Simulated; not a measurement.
# C4Si4Tb2, PBE: a self-consistent calculation at fixed positions

Program: an electronic-structure code (development build), plane waves with its own PAW datasets. The cell is a known structure type with other elements put in, then strained and with its atoms displaced. It was generated, and needn't be a real material.

## Input

Lengths are in Å, energies in eV and positions fractional. Keys for the starting density, mixing and convergence are left out.

```yaml
crystal:
  lattice:
    - [5.977697, -0.069292, 0.026078]
    - [-0.069292, 5.877936, 0.048057]
    - [0.017477, 0.032206, 4.025857]
  atoms:
    - { symbol: C, position: [0.15802, 0.660684, 0.489788] }
    - { symbol: C, position: [0.333732, 0.156661, 0.503306] }
    - { symbol: C, position: [0.834761, 0.340348, 0.494767] }
    - { symbol: C, position: [0.667445, 0.83667, 0.488615] }
    - { symbol: Si, position: [0.359851, 0.859331, 0.507816] }
    - { symbol: Si, position: [0.1417, 0.368124, 0.502644] }
    - { symbol: Si, position: [0.637178, 0.145236, 0.495639] }
    - { symbol: Si, position: [0.861495, 0.636327, 0.502555] }
    - { symbol: Tb, position: [0.999023, 0.999447, 0.998873] }
    - { symbol: Tb, position: [0.493169, 0.507891, 0.998671] }
kpoints:
  mp_grid: { grid: [3, 3, 5], shift: [0.0, 0.5, 0.5] }
magnetization:
  spin_polarized: false
scf:
  occupations: { method: cold, width: 0.1628 }
  lower_state_search: "off"
hamiltonian:
  pseudopotentials: { kind: paw }
  xc: pbe
basis:
  ecutwfc: 420
```

## Result

- Free energy: -23420.4223 eV per cell, -2342.0422 eV per atom (its zero depends on the PAW datasets)
- Energy extrapolated to zero smearing: -23420.4092 eV per cell
- Valence electrons: 70
- k-points at the start of the run: 23
- Spin: not polarised

Electrons near each atom are the smooth valence density's integral over a sphere (radii in Å: C 1.06, Si 1.40, Tb 1.40). The spheres may overlap, only waves up to 11 Å⁻¹ are summed, and the values aren't ionic charges.

| Atom | Electrons |
|---|---|
| C 1 | 4.39 |
| C 2 | 4.27 |
| C 3 | 4.35 |
| C 4 | 4.23 |
| Si 5 | 5.02 |
| Si 6 | 5.00 |
| Si 7 | 5.00 |
| Si 8 | 5.14 |
| Tb 9 | 16.95 |
| Tb 10 | 16.98 |

Long-wave Fourier components of the smooth valence density, as its integral over the cell times exp(-iG·r), in electrons:

| h k l | d, Å | Re | Im |
|---|---|---|---|
| 1 0 0 | 5.976 | 0.18 | -0.58 |
| 0 1 0 | 5.876 | -0.23 | 0.96 |
| 1 -1 0 | 4.240 | 21.7 | 1.04 |
| 1 1 0 | 4.142 | 21.7 | 0.06 |
| 0 0 1 | 4.025 | 8.40 | -0.12 |
| 1 0 1 | 3.353 | 0.10 | -0.60 |
| 0 1 1 | 3.346 | 0.33 | 0.65 |
| 1 0 -1 | 3.325 | -0.40 | -0.44 |
| 0 1 -1 | 3.296 | -0.03 | 0.55 |
| 2 0 0 | 2.988 | 17.7 | 1.08 |
| 0 2 0 | 2.938 | 18.0 | -1.11 |
| 1 -1 -1 | 2.927 | 27.0 | 1.02 |
| 1 1 1 | 2.913 | 27.2 | 0.19 |
| 1 -1 1 | 2.912 | 27.2 | 1.66 |

This state isn't known to be the ground state.
